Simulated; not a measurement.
# W2Cd2O8, r2SCAN: a self-consistent calculation at fixed positions

Program: an electronic-structure code (development build), plane waves with its own PAW datasets. The cell matches entry 1520645 of the Crystallography Open Database, at 0.966 times its volume per atom.

## Input

Lengths are in Å, energies in eV and positions fractional. Keys for the starting density, mixing and convergence are left out.

```yaml
crystal:
  lattice:
    - [4.98298316, 0.0, 0.0]
    - [0.0, 5.80369235, 0.0]
    - [-0.12947847, 0.0, 5.02491338]
  atoms:
    - { symbol: W, position: [0.0, 0.17855, 0.25] }
    - { symbol: W, position: [0.0, 0.82145, 0.75] }
    - { symbol: Cd, position: [0.5, 0.69729, 0.25] }
    - { symbol: Cd, position: [0.5, 0.30271, 0.75] }
    - { symbol: O, position: [0.2018, 0.0955, 0.9504] }
    - { symbol: O, position: [0.7982, 0.0955, 0.5496] }
    - { symbol: O, position: [0.7982, 0.9045, 0.0496] }
    - { symbol: O, position: [0.2018, 0.9045, 0.4504] }
    - { symbol: O, position: [0.242, 0.3703, 0.3839] }
    - { symbol: O, position: [0.758, 0.3703, 0.1161] }
    - { symbol: O, position: [0.758, 0.6297, 0.6161] }
    - { symbol: O, position: [0.242, 0.6297, 0.8839] }
kpoints:
  mp_grid: { grid: [4, 3, 4], shift: [0.5, 0.0, 0.5] }
magnetization:
  spin_polarized: false
scf:
  occupations: { method: fermi_dirac, width: 0.0536 }
  lower_state_search: "off"
hamiltonian:
  pseudopotentials: { kind: paw }
  xc: r2scan
basis:
  ecutwfc: 500
```

## Result

- Free energy: -41883.6166 eV per cell, -3490.3014 eV per atom (its zero depends on the PAW datasets)
- Energy extrapolated to zero smearing: -41883.6166 eV per cell
- Valence electrons: 116
- k-points at the start of the run: 16
- Spin: not polarised

Electrons near each atom are the smooth valence density's integral over a sphere (radii in Å: W 1.40, Cd 1.40, O 0.95). The spheres may overlap, only waves up to 11 Å⁻¹ are summed, and the values aren't ionic charges.

| Atom | Electrons |
|---|---|
| W 1 | 13.84 |
| W 2 | 13.84 |
| Cd 3 | 18.70 |
| Cd 4 | 18.70 |
| O 5 | 5.84 |
| O 6 | 5.84 |
| O 7 | 5.84 |
| O 8 | 5.84 |
| O 9 | 5.83 |
| O 10 | 5.83 |
| O 11 | 5.83 |
| O 12 | 5.83 |

Long-wave Fourier components of the smooth valence density, as its integral over the cell times exp(-iG·r), in electrons:

| h k l | d, Å | Re | Im |
|---|---|---|---|
| 0 1 0 | 5.804 | 1.45 | 0.00 |
| 1 0 0 | 4.981 | -5.22 | 0.00 |
| 0 1 1 | 3.799 | 6.72 | 0.00 |
| 0 1 -1 | 3.799 | -6.72 | 0.00 |
| 1 1 0 | 3.780 | 21.7 | 0.00 |
| 1 -1 0 | 3.780 | 21.7 | 0.00 |
| 1 1 -1 | 3.050 | 38.7 | 0.00 |
| 1 -1 -1 | 3.050 | -38.7 | 0.00 |
| 1 1 1 | 2.993 | -37.1 | 0.00 |
| 1 -1 1 | 2.993 | 37.1 | 0.00 |
| 0 2 0 | 2.902 | -24.1 | 0.00 |
| 0 2 1 | 2.513 | -8.53 | 0.00 |
| 0 2 -1 | 2.513 | 8.53 | 0.00 |
| 0 0 2 | 2.513 | -20.5 | 0.00 |

This state isn't known to be the ground state.
